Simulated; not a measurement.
# Rh4As12, PBE: a self-consistent calculation at fixed positions

Program: an electronic-structure code (development build), plane waves with its own PAW datasets. The cell matches entry 9015095 of the Crystallography Open Database, at 1.005 times its volume per atom.

## Input

Lengths are in Å, energies in eV and positions fractional. Keys for the starting density, mixing and convergence are left out.

```yaml
crystal:
  lattice:
    - [-4.232921, 4.232921, 4.232921]
    - [4.232921, -4.232921, 4.232921]
    - [4.232921, 4.232921, -4.232921]
  atoms:
    - { symbol: Rh, position: [0.5, 0.5, 0.5] }
    - { symbol: Rh, position: [0.0, 0.0, 0.5] }
    - { symbol: Rh, position: [0.5, 0.0, 0.0] }
    - { symbol: Rh, position: [0.0, 0.5, 0.0] }
    - { symbol: As, position: [0.4942, 0.1459, 0.3483] }
    - { symbol: As, position: [0.7976, 0.1459, 0.6517] }
    - { symbol: As, position: [0.5058, 0.8541, 0.6517] }
    - { symbol: As, position: [0.2024, 0.8541, 0.3483] }
    - { symbol: As, position: [0.3483, 0.4942, 0.1459] }
    - { symbol: As, position: [0.6517, 0.7976, 0.1459] }
    - { symbol: As, position: [0.6517, 0.5058, 0.8541] }
    - { symbol: As, position: [0.3483, 0.2024, 0.8541] }
    - { symbol: As, position: [0.1459, 0.3483, 0.4942] }
    - { symbol: As, position: [0.1459, 0.6517, 0.7976] }
    - { symbol: As, position: [0.8541, 0.6517, 0.5058] }
    - { symbol: As, position: [0.8541, 0.3483, 0.2024] }
kpoints:
  mp_grid: { grid: [3, 3, 3], shift: [0.0, 0.0, 0.0] }
magnetization:
  spin_polarized: false
scf:
  occupations: { method: fermi_dirac }
  lower_state_search: "off"
hamiltonian:
  pseudopotentials: { kind: paw }
  xc: pbe
basis:
  ecutwfc: 420
```

## Result

- Free energy: -83892.0261 eV per cell, -5243.2516 eV per atom (its zero depends on the PAW datasets)
- Energy extrapolated to zero smearing: -83892.0111 eV per cell
- Valence electrons: 248
- k-points at the start of the run: 4
- Spin: not polarised

Electrons near each atom are the smooth valence density's integral over a sphere (radii in Å: Rh 1.40, As 1.40). The spheres may overlap, only waves up to 11 Å⁻¹ are summed, and the values aren't ionic charges.

| Atom | Electrons |
|---|---|
| Rh 1 | 16.65 |
| Rh 2 | 16.65 |
| Rh 3 | 16.65 |
| Rh 4 | 16.65 |
| As 5 | 14.23 |
| As 6 | 14.23 |
| As 7 | 14.23 |
| As 8 | 14.23 |
| As 9 | 14.23 |
| As 10 | 14.23 |
| As 11 | 14.23 |
| As 12 | 14.23 |
| As 13 | 14.23 |
| As 14 | 14.23 |
| As 15 | 14.23 |
| As 16 | 14.23 |

Long-wave Fourier components of the smooth valence density, as its integral over the cell times exp(-iG·r), in electrons:

| h k l | d, Å | Re | Im |
|---|---|---|---|
| 0 0 1 | 5.986 | -17.2 | 0.00 |
| 0 1 0 | 5.986 | -17.2 | 0.00 |
| 0 1 -1 | 5.986 | -17.2 | 0.00 |
| 1 0 0 | 5.986 | -17.2 | 0.00 |
| 1 0 -1 | 5.986 | -17.2 | 0.00 |
| 1 -1 0 | 5.986 | -17.2 | 0.00 |
| 1 1 -1 | 4.233 | -33.7 | 0.00 |
| 1 -1 1 | 4.233 | -33.7 | 0.00 |
| 1 -1 -1 | 4.233 | -33.7 | 0.00 |
| 0 1 1 | 3.456 | -17.6 | 0.00 |
| 0 1 -2 | 3.456 | -17.6 | 0.00 |
| 1 0 1 | 3.456 | -17.6 | 0.00 |
| 1 0 -2 | 3.456 | -17.6 | 0.00 |
| 1 -2 0 | 3.456 | -17.6 | 0.00 |

This state isn't known to be the ground state.
